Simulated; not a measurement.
# NBeMg, a composed functional: a self-consistent calculation at fixed positions

Program: an electronic-structure code (development build), plane waves with its own PAW datasets. The system is an isolated atom, molecule or cluster in a periodic box.

## Input

Lengths are in Å, energies in eV and positions fractional. Keys for the starting density, mixing and convergence are left out.

```yaml
crystal:
  lattice:
    - [15.333587, 0.0, 0.0]
    - [0.0, 15.333587, 0.0]
    - [0.0, 0.0, 15.333587]
  atoms:
    - { symbol: "N", position: [0.5, 0.5, 0.5] }
    - { symbol: Be, position: [0.5, 0.5, 0.390126461] }
    - { symbol: Mg, position: [0.499999078, 0.606460059, 0.587587719] }
kpoints:
  mp_grid: { grid: [1, 1, 1], shift: [0.0, 0.0, 0.0] }
magnetization:
  spin_polarized: true
scf:
  occupations: { method: gaussian, width: 0.021 }
hamiltonian:
  pseudopotentials: { kind: paw }
  xc: { exchange: { pbe: 0.81, rpbe: 0.19 }, correlation: pbesol }
basis:
  ecutwfc: 420
```

## Result

- Free energy: -2399.0931 eV per cell, -799.6977 eV per atom (its zero depends on the PAW datasets)
- Energy extrapolated to zero smearing: -2399.0931 eV per cell
- Valence electrons: 17
- k-points at the start of the run: 1
- Spin: collinear
- Total spin moment of the cell: about 1.0 μB

Electrons near each atom are the smooth valence density's integral over a sphere (radii in Å: N 1.02, Be 1.31, Mg 1.40). The spheres may overlap, only waves up to 11 Å⁻¹ are summed, and the values aren't ionic charges. The spin moments are the program's own, from other spheres that don't overlap.

| Atom | Electrons | Spin moment, μB |
|---|---|---|
| N 1 | 4.53 | 0.21 |
| Be 2 | 1.69 | 0.08 |
| Mg 3 | 8.75 | 0.00 |

Long-wave Fourier components of the smooth valence density, as its integral over the cell times exp(-iG·r), in electrons:

| h k l | d, Å | Re | Im |
|---|---|---|---|
| 0 0 1 | 15.334 | -14.9 | 3.81 |
| 0 1 0 | 15.334 | -14.6 | 5.84 |
| 1 0 0 | 15.334 | -16.6 | 0.00 |
| 0 1 1 | 10.842 | 9.89 | -7.65 |
| 0 1 -1 | 10.842 | 15.8 | -2.16 |
| 1 0 1 | 10.842 | 14.5 | -3.79 |
| 1 0 -1 | 10.842 | 14.5 | 3.79 |
| 1 1 0 | 10.842 | 14.2 | -5.74 |
| 1 -1 0 | 10.842 | 14.2 | 5.74 |
| 1 1 1 | 8.853 | -9.63 | 7.57 |
| 1 1 -1 | 8.853 | -15.5 | 2.07 |
| 1 -1 1 | 8.853 | -15.5 | -2.07 |
| 1 -1 -1 | 8.853 | -9.63 | -7.57 |
| 0 0 2 | 7.667 | 9.64 | -6.55 |

This state isn't known to be the ground state.
